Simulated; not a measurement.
# CrN, a composed functional: a self-consistent calculation at fixed positions

Program: an electronic-structure code (development build), plane waves with its own PAW datasets. The cell is a known structure type with other elements put in, then strained and with its atoms displaced. It was generated, and needn't be a real material.

## Input

Lengths are in Å, energies in eV and positions fractional. Keys for the starting density, mixing and convergence are left out.

```yaml
crystal:
  lattice:
    - [-0.003239, 2.037279, 2.035969]
    - [2.029965, 0.002083, 2.030648]
    - [2.034422, 2.036415, -0.002374]
  atoms:
    - { symbol: Cr, position: [0.001464, 0.967242, 0.005691] }
    - { symbol: "N", position: [0.563588, 0.450834, 0.535314] }
kpoints:
  mp_grid: { grid: [5, 5, 5], shift: [0, 0, 0] }
magnetization:
  spin_polarized: false
scf:
  occupations: { method: fermi_dirac, width: 0.0878 }
hamiltonian:
  pseudopotentials: { kind: paw }
  xc:
    exchange: hjs_pbesol
    correlation: pbesol
    exx: { coeff: 0.333, omega: 0.228 }
basis:
  ecutwfc: 420
```

## Result

The hybrid ran on the mesh above. Its free energy and density were then corrected to a 8×8×8 mesh, by adding the change that a PBEsol run showed between the two meshes.

- Free energy: -3738.4132 eV per cell, -1869.2066 eV per atom (its zero depends on the PAW datasets)
- Valence electrons: 19
- k-points at the start of the run: 63
- Spin: not polarised

Electrons near each atom are the smooth valence density's integral over a sphere (radii in Å: Cr 1.40, N 1.02). The spheres may overlap, only waves up to 11 Å⁻¹ are summed, and the values aren't ionic charges.

| Atom | Electrons |
|---|---|
| Cr 1 | 14.44 |
| N 2 | 5.15 |

Long-wave Fourier components of the smooth valence density, as its integral over the cell times exp(-iG·r), in electrons:

| h k l | d, Å | Re | Im |
|---|---|---|---|
| 1 0 0 | 2.353 | 5.25 | 1.01 |
| 0 0 1 | 2.352 | 5.16 | 0.34 |
| 1 1 1 | 2.348 | 5.05 | 2.10 |
| 0 1 0 | 2.345 | 5.06 | 0.76 |
| 1 0 1 | 2.036 | 8.42 | -1.54 |
| 1 1 0 | 2.034 | 8.66 | 1.11 |
| 0 1 1 | 2.034 | 8.69 | 1.31 |
| 1 0 -1 | 1.441 | 5.04 | -0.07 |
| 2 1 1 | 1.440 | 4.55 | -0.03 |
| 1 1 2 | 1.439 | 4.86 | 0.03 |
| 1 -1 0 | 1.438 | 4.68 | -1.48 |
| 0 1 -1 | 1.438 | 4.99 | 1.52 |
| 1 2 1 | 1.436 | 4.75 | 1.45 |
| 2 1 0 | 1.229 | 2.40 | 0.76 |

A later search on this cell and these settings reached a state 159 meV per atom lower, so the state above isn't the ground state.
